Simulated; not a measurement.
# Ca2Ti2Si2O10, r2SCAN +U: a self-consistent calculation at fixed positions

Program: an electronic-structure code (development build), plane waves with its own PAW datasets. The cell is disordered. It was generated, and needn't be a real material.

## Input

Lengths are in Å, energies in eV and positions fractional. Keys for the starting density, mixing and convergence are left out.

```yaml
crystal:
  lattice:
    - [5.864525, 0.279789, 1.18913]
    - [-0.558171, 5.161789, -0.521177]
    - [-0.930932, 1.567184, 6.028576]
  atoms:
    - { symbol: Ca, position: [0.634206, 0.515838, 0.562] }
    - { symbol: Ca, position: [0.776882, 0.385961, 0.126858] }
    - { symbol: Ti, position: [0.407197, 0.842619, 0.833085] }
    - { symbol: Ti, position: [0.03698, 0.169867, 0.772077] }
    - { symbol: Si, position: [0.004189, 0.67177, 0.751337] }
    - { symbol: Si, position: [0.403359, 0.952346, 0.399779] }
    - { symbol: O, position: [0.17292, 0.029207, 0.171432] }
    - { symbol: O, position: [0.088359, 0.764573, 0.392818] }
    - { symbol: O, position: [0.2346, 0.538196, 0.553377] }
    - { symbol: O, position: [0.361568, 0.337078, 0.171586] }
    - { symbol: O, position: [0.009614, 0.422816, 0.429328] }
    - { symbol: O, position: [0.606992, 0.935002, 0.129015] }
    - { symbol: O, position: [0.167749, 0.536234, 0.053573] }
    - { symbol: O, position: [0.921214, 0.830156, 0.172881] }
    - { symbol: O, position: [0.655388, 0.166977, 0.858217] }
    - { symbol: O, position: [0.73217, 0.061372, 0.556016] }
kpoints:
  mp_grid: { grid: [3, 4, 3], shift: [0.0, 0.0, 0.0] }
magnetization:
  spin_polarized: false
scf:
  occupations: { method: fermi_dirac }
  lower_state_search: "off"
hamiltonian:
  pseudopotentials: { kind: paw }
  xc: r2scan
  hubbard:
    projectors: all-electron-ortho-atomic
    sites: [{ species: Ti, l: d, u_eff: 4.23 }]
basis:
  ecutwfc: 500
```

## Result

- Free energy: -15586.2850 eV per cell, -974.1428 eV per atom (its zero depends on the PAW datasets)
- Energy extrapolated to zero smearing: -15586.1615 eV per cell
- Valence electrons: 112
- k-points at the start of the run: 19
- Spin: not polarised

Electrons near each atom are the smooth valence density's integral over a sphere (radii in Å: Ca 1.40, Ti 1.40, Si 1.40, O 0.95). The spheres may overlap, only waves up to 11 Å⁻¹ are summed, and the values aren't ionic charges.

| Atom | Electrons |
|---|---|
| Ca 1 | 8.61 |
| Ca 2 | 8.57 |
| Ti 3 | 10.64 |
| Ti 4 | 10.51 |
| Si 5 | 3.46 |
| Si 6 | 3.32 |
| O 7 | 5.49 |
| O 8 | 5.52 |
| O 9 | 5.64 |
| O 10 | 5.43 |
| O 11 | 5.52 |
| O 12 | 5.51 |
| O 13 | 5.50 |
| O 14 | 5.44 |
| O 15 | 5.59 |
| O 16 | 5.51 |

Eigenvalues of the Hubbard occupation matrices (for one spin):

- Ti 3 3d: 0.06 0.08 0.14 0.19 0.76
- Ti 4 3d: 0.06 0.10 0.14 0.18 0.68

Long-wave Fourier components of the smooth valence density, as the integral over the cell of the density times exp(-iG·r), in electrons:

| h k l | d, Å | Re | Im |
|---|---|---|---|
| 0 0 1 | 6.195 | 3.01 | -0.92 |
| 1 0 0 | 5.957 | 7.13 | -1.68 |
| 0 1 0 | 5.125 | 0.61 | -2.04 |
| 1 0 1 | 4.455 | -5.47 | -7.53 |
| 0 1 1 | 4.330 | 13.7 | 1.79 |
| 1 0 -1 | 4.149 | -3.45 | 4.16 |
| 1 -1 0 | 4.069 | -14.5 | 6.35 |
| 1 1 0 | 3.724 | 4.15 | -0.23 |
| 0 1 -1 | 3.653 | 6.74 | -8.27 |
| 1 -1 -1 | 3.546 | 11.8 | 4.62 |
| 1 1 1 | 3.461 | 8.84 | 4.54 |
| 1 -1 1 | 3.272 | -16.8 | -6.30 |
| 0 0 2 | 3.097 | -2.10 | -12.5 |
| 2 0 0 | 2.978 | -1.64 | -13.2 |

This state isn't known to be the ground state.
